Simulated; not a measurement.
# Cl7Sn4, PBE: a self-consistent calculation at fixed positions

Program: an electronic-structure code (development build), plane waves with its own PAW datasets. The cell is a crystal's, with a point defect. It was generated, and needn't be a real material.

## Input

Lengths are in Å, energies in eV and positions fractional. Keys for the starting density, mixing and convergence are left out.

```yaml
crystal:
  lattice:
    - [7.525991, 0.13198, -0.182777]
    - [0.155927, 8.611906, -0.159624]
    - [-0.103901, -0.076804, 4.43422]
  atoms:
    - { symbol: Cl, position: [0.036266, 0.861325, 0.277509] }
    - { symbol: Cl, position: [0.968632, 0.138217, 0.735167] }
    - { symbol: Cl, position: [0.493701, 0.651507, 0.335783] }
    - { symbol: Cl, position: [0.457918, 0.359017, 0.741381] }
    - { symbol: Cl, position: [0.679726, 0.077638, 0.280908] }
    - { symbol: Cl, position: [0.170367, 0.410218, 0.209621] }
    - { symbol: Cl, position: [0.849677, 0.572428, 0.742558] }
    - { symbol: Sn, position: [0.226341, 0.080541, 0.236833] }
    - { symbol: Sn, position: [0.77937, 0.923333, 0.747477] }
    - { symbol: Sn, position: [0.750457, 0.456201, 0.269428] }
    - { symbol: Sn, position: [0.230961, 0.581983, 0.705656] }
kpoints:
  mp_grid: { grid: [3, 2, 4], shift: [0.0, 0.0, 0.0] }
magnetization:
  spin_polarized: false
scf:
  occupations: { method: fermi_dirac }
  lower_state_search: "off"
hamiltonian:
  pseudopotentials: { kind: paw }
  xc: pbe
basis:
  ecutwfc: 420
```

## Result

- Free energy: -31660.2999 eV per cell, -2878.2091 eV per atom (its zero depends on the PAW datasets)
- Energy extrapolated to zero smearing: -31660.2374 eV per cell
- Valence electrons: 105
- k-points at the start of the run: 14
- Spin: not polarised

Electrons near each atom are the smooth valence density's integral over a sphere (radii in Å: Cl 1.28, Sn 1.40). The spheres may overlap, only waves up to 11 Å⁻¹ are summed, and the values aren't ionic charges.

| Atom | Electrons |
|---|---|
| Cl 1 | 6.28 |
| Cl 2 | 6.29 |
| Cl 3 | 6.25 |
| Cl 4 | 6.23 |
| Cl 5 | 6.24 |
| Cl 6 | 6.25 |
| Cl 7 | 6.32 |
| Sn 8 | 12.03 |
| Sn 9 | 12.13 |
| Sn 10 | 12.11 |
| Sn 11 | 12.05 |

Long-wave Fourier components of the smooth valence density, as its integral over the cell times exp(-iG·r), in electrons:

| h k l | d, Å | Re | Im |
|---|---|---|---|
| 0 1 0 | 8.604 | -5.92 | -0.87 |
| 1 0 0 | 7.516 | 9.46 | 3.17 |
| 1 1 0 | 5.760 | 5.37 | 6.30 |
| 1 -1 0 | 5.566 | 12.1 | 2.99 |
| 0 0 1 | 4.428 | -7.59 | -4.35 |
| 0 2 0 | 4.302 | 29.0 | -7.03 |
| 0 1 -1 | 3.994 | 12.5 | -0.06 |
| 1 0 -1 | 3.896 | 6.68 | -4.79 |
| 0 1 1 | 3.883 | -6.01 | -7.48 |
| 1 2 0 | 3.790 | -11.5 | 7.50 |
| 2 0 0 | 3.758 | -26.8 | -2.15 |
| 1 0 1 | 3.740 | -2.53 | 2.26 |
| 1 -2 0 | 3.679 | 20.6 | 5.94 |
| 1 1 -1 | 3.615 | 23.2 | -1.54 |

This state isn't known to be the ground state.
